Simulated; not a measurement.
# Br6B2, BLYP: a self-consistent calculation at fixed positions

Program: an electronic-structure code (development build), plane waves with its own PAW datasets. The cell is strained, with displaced atoms. It was generated, and needn't be a real material.

## Input

Lengths are in Å, energies in eV and positions fractional. Keys for the starting density, mixing and convergence are left out.

```yaml
crystal:
  lattice:
    - [6.251336, -0.102214, -0.046117]
    - [-3.214187, 5.716501, 0.034972]
    - [-0.049414, 0.01474, 6.866831]
  atoms:
    - { symbol: Br, position: [0.33993, 0.004299, 0.252546] }
    - { symbol: Br, position: [0.339644, 0.353774, 0.756011] }
    - { symbol: Br, position: [0.017458, 0.323819, 0.246614] }
    - { symbol: Br, position: [0.66013, 0.000895, 0.741021] }
    - { symbol: Br, position: [0.664253, 0.663943, 0.254769] }
    - { symbol: Br, position: [0.994515, 0.682153, 0.741911] }
    - { symbol: B, position: [0.314995, 0.664421, 0.259555] }
    - { symbol: B, position: [0.657352, 0.323251, 0.759233] }
kpoints:
  mp_grid: { grid: [4, 3, 3], shift: [0.5, 0.0, 0.0] }
magnetization:
  spin_polarized: false
scf:
  occupations: { method: fermi_dirac, width: 0.0546 }
  lower_state_search: "off"
hamiltonian:
  pseudopotentials: { kind: paw }
  xc: blyp
basis:
  ecutwfc: 420
```

## Result

- Free energy: -17082.8497 eV per cell, -2135.3562 eV per atom (its zero depends on the PAW datasets)
- Energy extrapolated to zero smearing: -17082.8497 eV per cell
- Valence electrons: 48
- k-points at the start of the run: 18
- Spin: not polarised

Electrons near each atom are the smooth valence density's integral over a sphere (radii in Å: Br 1.40, B 1.15). The spheres may overlap, only waves up to 11 Å⁻¹ are summed, and the values aren't ionic charges.

| Atom | Electrons |
|---|---|
| Br 1 | 5.99 |
| Br 2 | 6.03 |
| Br 3 | 6.04 |
| Br 4 | 5.99 |
| Br 5 | 6.00 |
| Br 6 | 5.97 |
| B 7 | 2.37 |
| B 8 | 2.33 |

Long-wave Fourier components of the smooth valence density, as its integral over the cell times exp(-iG·r), in electrons:

| h k l | d, Å | Re | Im |
|---|---|---|---|
| 0 0 1 | 6.866 | -0.56 | -0.02 |
| 0 1 0 | 5.663 | -2.00 | 0.23 |
| 1 -1 0 | 5.546 | -1.15 | 0.29 |
| 1 0 0 | 5.399 | -2.66 | -0.48 |
| 0 1 1 | 4.377 | 2.14 | -0.85 |
| 0 1 -1 | 4.361 | -2.73 | -0.55 |
| 1 -1 -1 | 4.346 | -3.12 | 0.17 |
| 1 -1 1 | 4.284 | 3.65 | -0.17 |
| 1 0 -1 | 4.266 | 3.70 | 0.01 |
| 1 0 1 | 4.222 | -3.66 | -0.55 |
| 0 0 2 | 3.433 | -23.6 | 0.05 |
| 1 -2 0 | 3.278 | -9.29 | -0.48 |
| 1 1 0 | 3.187 | -6.64 | 0.70 |
| 2 -1 0 | 3.124 | -5.03 | 0.26 |

This state isn't known to be the ground state.
